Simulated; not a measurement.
# Cr2Fe2O6, PBE +U: a self-consistent calculation at fixed positions

Program: an electronic-structure code (development build), plane waves with its own PAW datasets. The cell is strained, with displaced atoms. It was generated, and needn't be a real material.

## Input

Lengths are in Å, energies in eV and positions fractional. Keys for the starting density, mixing and convergence are left out.

```yaml
crystal:
  lattice:
    - [2.602356, 4.476647, -0.008628]
    - [-2.594477, 4.472098, -0.000548]
    - [-2.60451, 1.484323, 4.755416]
  atoms:
    - { symbol: Cr, position: [0.379946, 0.299775, 0.045705], spin: 3.0 }
    - { symbol: Cr, position: [0.620103, 0.747563, 0.907649], spin: 3.0 }
    - { symbol: Fe, position: [0.144237, 0.728395, 0.449816], spin: 4.0 }
    - { symbol: Fe, position: [0.869005, 0.281386, 0.557289], spin: -4.0 }
    - { symbol: O, position: [0.585072, 0.179705, 0.727386], spin: 0.0 }
    - { symbol: O, position: [0.2922, 0.749388, 0.766354], spin: 0.0 }
    - { symbol: O, position: [0.952911, 0.514364, 0.742142], spin: 0.0 }
    - { symbol: O, position: [0.414038, 0.840551, 0.217467], spin: 0.0 }
    - { symbol: O, position: [0.68032, 0.176321, 0.257703], spin: 0.0 }
    - { symbol: O, position: [0.070983, 0.511613, 0.233077], spin: 0.0 }
kpoints:
  mp_grid: { grid: [4, 5, 4], shift: [0.0, 0.0, 0.5] }
magnetization:
  spin_polarized: true
scf:
  occupations: { method: fermi_dirac }
hamiltonian:
  pseudopotentials: { kind: paw }
  xc: pbe
  hubbard:
    projectors: all-electron-ortho-atomic
    sites: [{ species: Fe, l: d, u_eff: 6.28 }]
basis:
  ecutwfc: 420
```

## Result

- Free energy: -19115.7881 eV per cell, -1911.5788 eV per atom (its zero depends on the PAW datasets)
- Energy extrapolated to zero smearing: -19115.7188 eV per cell
- Valence electrons: 96
- k-points at the start of the run: 40
- Spin: collinear
- Total spin moment of the cell: about 4.0 μB

Electrons near each atom are the smooth valence density's integral over a sphere (radii in Å: Cr 1.40, Fe 1.40, O 0.95). The spheres may overlap, only waves up to 11 Å⁻¹ are summed, and the values aren't ionic charges. The spin moments are the program's own, from other spheres that don't overlap.

| Atom | Electrons | Spin moment, μB |
|---|---|---|
| Cr 1 | 14.75 | 1.15 |
| Cr 2 | 13.68 | 2.07 |
| Fe 3 | 15.55 | 3.33 |
| Fe 4 | 15.35 | -3.29 |
| O 5 | 5.70 | -0.02 |
| O 6 | 5.77 | 0.00 |
| O 7 | 5.66 | -0.05 |
| O 8 | 5.63 | -0.04 |
| O 9 | 5.79 | -0.06 |
| O 10 | 5.58 | -0.04 |

Long-wave Fourier components of the smooth valence density, as its integral over the cell times exp(-iG·r), in electrons:

| h k l | d, Å | Re | Im |
|---|---|---|---|
| 0 0 1 | 4.753 | -4.05 | 3.71 |
| 0 1 1 | 4.285 | -0.79 | -1.17 |
| 1 0 0 | 4.285 | -1.87 | -1.84 |
| 1 1 0 | 4.272 | 3.52 | 4.79 |
| 1 0 -1 | 3.810 | -17.4 | -1.64 |
| 0 1 0 | 3.797 | -10.5 | 1.79 |
| 1 1 1 | 3.786 | -13.2 | 0.89 |
| 0 1 2 | 2.794 | -28.4 | -1.49 |
| 1 1 -1 | 2.791 | -32.0 | 2.32 |
| 1 0 1 | 2.788 | -34.6 | -1.94 |
| 1 -1 -1 | 2.598 | 29.9 | 0.99 |
| 2 1 0 | 2.589 | 20.6 | -5.80 |
| 1 2 1 | 2.585 | 25.8 | -7.21 |
| 1 0 -2 | 2.412 | 3.20 | -0.46 |

This state isn't known to be the ground state.
